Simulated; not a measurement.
# F8K2Au2, r2SCAN: a self-consistent calculation at fixed positions

Program: an electronic-structure code (development build), plane waves with its own PAW datasets. The cell is strained, with displaced atoms. It was generated, and needn't be a real material.

## Input

Lengths are in Å, energies in eV and positions fractional. Keys for the starting density, mixing and convergence are left out.

```yaml
crystal:
  lattice:
    - [0.050336, 6.272945, 0.025314]
    - [6.046435, 0.050336, 0.024916]
    - [3.024717, 3.137594, -5.730385]
  atoms:
    - { symbol: F, position: [0.779671, 0.290287, 0.773284] }
    - { symbol: F, position: [0.301501, 0.44779, 0.737692] }
    - { symbol: F, position: [0.419038, 0.915504, 0.7639] }
    - { symbol: F, position: [0.943854, 0.792482, 0.744268] }
    - { symbol: F, position: [0.693171, 0.566824, 0.246563] }
    - { symbol: F, position: [0.222353, 0.729216, 0.229268] }
    - { symbol: F, position: [0.021528, 0.221033, 0.228844] }
    - { symbol: F, position: [0.562561, 0.051589, 0.227843] }
    - { symbol: K, position: [0.278237, 0.228964, 0.475311] }
    - { symbol: K, position: [0.747312, 0.734643, 0.513088] }
    - { symbol: Au, position: [0.508533, 0.007647, 0.97174] }
    - { symbol: Au, position: [0.999531, 0.498016, 0.004529] }
kpoints:
  mp_grid: { grid: [3, 4, 3], shift: [0.5, 0.0, 0.5] }
magnetization:
  spin_polarized: false
scf:
  occupations: { method: fermi_dirac }
  lower_state_search: "off"
hamiltonian:
  pseudopotentials: { kind: paw }
  xc: r2scan
basis:
  ecutwfc: 500
```

## Result

- Free energy: -35888.4076 eV per cell, -2990.7006 eV per atom (its zero depends on the PAW datasets)
- Energy extrapolated to zero smearing: -35888.4076 eV per cell
- Valence electrons: 112
- k-points at the start of the run: 19
- Spin: not polarised

Electrons near each atom are the smooth valence density's integral over a sphere (radii in Å: F 0.96, K 1.40, Au 1.40). The spheres may overlap, only waves up to 11 Å⁻¹ are summed, and the values aren't ionic charges.

| Atom | Electrons |
|---|---|
| F 1 | 6.70 |
| F 2 | 6.62 |
| F 3 | 6.65 |
| F 4 | 6.65 |
| F 5 | 6.62 |
| F 6 | 6.66 |
| F 7 | 6.76 |
| F 8 | 6.63 |
| K 9 | 7.83 |
| K 10 | 7.84 |
| Au 11 | 17.75 |
| Au 12 | 17.80 |

Long-wave Fourier components of the smooth valence density, as the integral over the cell of the density times exp(-iG·r), in electrons:

| h k l | d, Å | Re | Im |
|---|---|---|---|
| 0 0 1 | 5.755 | 21.0 | 1.97 |
| 1 0 0 | 5.526 | -2.57 | 1.63 |
| 1 0 1 | 5.489 | 1.67 | -1.39 |
| 0 1 0 | 5.370 | 0.34 | 1.00 |
| 0 1 1 | 5.335 | -1.14 | 0.08 |
| 1 1 1 | 4.389 | -26.4 | -0.99 |
| 1 -1 0 | 4.318 | -27.5 | -1.08 |
| 1 1 0 | 3.510 | -34.3 | -1.18 |
| 1 1 2 | 3.470 | -36.4 | -1.36 |
| 1 -1 1 | 3.454 | -37.7 | 1.58 |
| 1 -1 -1 | 3.454 | -40.9 | 3.98 |
| 1 0 -1 | 3.285 | 0.61 | 3.19 |
| 1 0 2 | 3.261 | 0.44 | -5.78 |
| 0 1 -1 | 3.252 | 2.55 | -3.20 |

This state isn't known to be the ground state.
